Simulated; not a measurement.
# Rh3In3Er3, PBE: a self-consistent calculation at fixed positions

Program: an electronic-structure code (development build), plane waves with its own PAW datasets. The cell is a known structure type with other elements put in, then strained and with its atoms displaced. It was generated, and needn't be a real material.

## Input

Lengths are in Å, energies in eV and positions fractional. Keys for the starting density, mixing and convergence are left out.

```yaml
crystal:
  lattice:
    - [3.84779, 6.676545, 0.00826]
    - [-3.842895, 6.673719, 0.005306]
    - [0.001504, 0.003988, 3.91841]
  atoms:
    - { symbol: Rh, position: [0.997416, 0.006, 0.490861] }
    - { symbol: In, position: [0.737422, 0.273538, 0.041545] }
    - { symbol: In, position: [0.292427, 0.99095, 0.008015] }
    - { symbol: In, position: [0.021006, 0.738176, 0.057493] }
    - { symbol: Er, position: [0.40862, 0.59583, 0.479228] }
    - { symbol: Er, position: [0.592186, 0.999488, 0.552088] }
    - { symbol: Er, position: [0.035599, 0.368745, 0.455306] }
    - { symbol: Rh, position: [0.325285, 0.342632, 0.994355] }
    - { symbol: Rh, position: [0.648968, 0.686032, 0.035138] }
kpoints:
  mp_grid: { grid: [3, 3, 5], shift: [0.0, 0.5, 0.0] }
magnetization:
  spin_polarized: false
scf:
  occupations: { method: fermi_dirac }
  lower_state_search: "off"
hamiltonian:
  pseudopotentials: { kind: paw }
  xc: pbe
basis:
  ecutwfc: 420
```

## Result

- Free energy: -72265.4115 eV per cell, -8029.4902 eV per atom (its zero depends on the PAW datasets)
- Energy extrapolated to zero smearing: -72264.5364 eV per cell
- Valence electrons: 156
- k-points at the start of the run: 23
- Spin: not polarised

Electrons near each atom are the smooth valence density's integral over a sphere (radii in Å: Rh 1.40, In 1.40, Er 1.40). The spheres may overlap, only waves up to 11 Å⁻¹ are summed, and the values aren't ionic charges.

| Atom | Electrons |
|---|---|
| Rh 1 | 16.24 |
| In 2 | 11.54 |
| In 3 | 11.65 |
| In 4 | 11.55 |
| Er 5 | 20.02 |
| Er 6 | 20.01 |
| Er 7 | 20.02 |
| Rh 8 | 16.25 |
| Rh 9 | 16.23 |

Long-wave Fourier components of the smooth valence density, as its integral over the cell times exp(-iG·r), in electrons:

| h k l | d, Å | Re | Im |
|---|---|---|---|
| 1 1 0 | 6.675 | -3.53 | -1.73 |
| 1 0 0 | 6.666 | -7.29 | -6.53 |
| 0 1 0 | 6.662 | -0.20 | -1.79 |
| 0 0 1 | 3.918 | -9.41 | -10.7 |
| 2 1 0 | 3.853 | 8.84 | -5.98 |
| 1 2 0 | 3.850 | 0.66 | 14.0 |
| 1 -1 0 | 3.845 | 8.45 | 24.5 |
| 1 1 1 | 3.382 | -12.9 | -3.95 |
| 1 0 1 | 3.381 | -9.36 | -7.54 |
| 0 1 1 | 3.378 | -6.57 | 13.5 |
| 0 1 -1 | 3.377 | -9.54 | -6.16 |
| 1 1 -1 | 3.376 | -1.96 | 5.05 |
| 1 0 -1 | 3.376 | -7.35 | 9.88 |
| 2 2 0 | 3.338 | 19.8 | 2.31 |

This state isn't known to be the ground state.
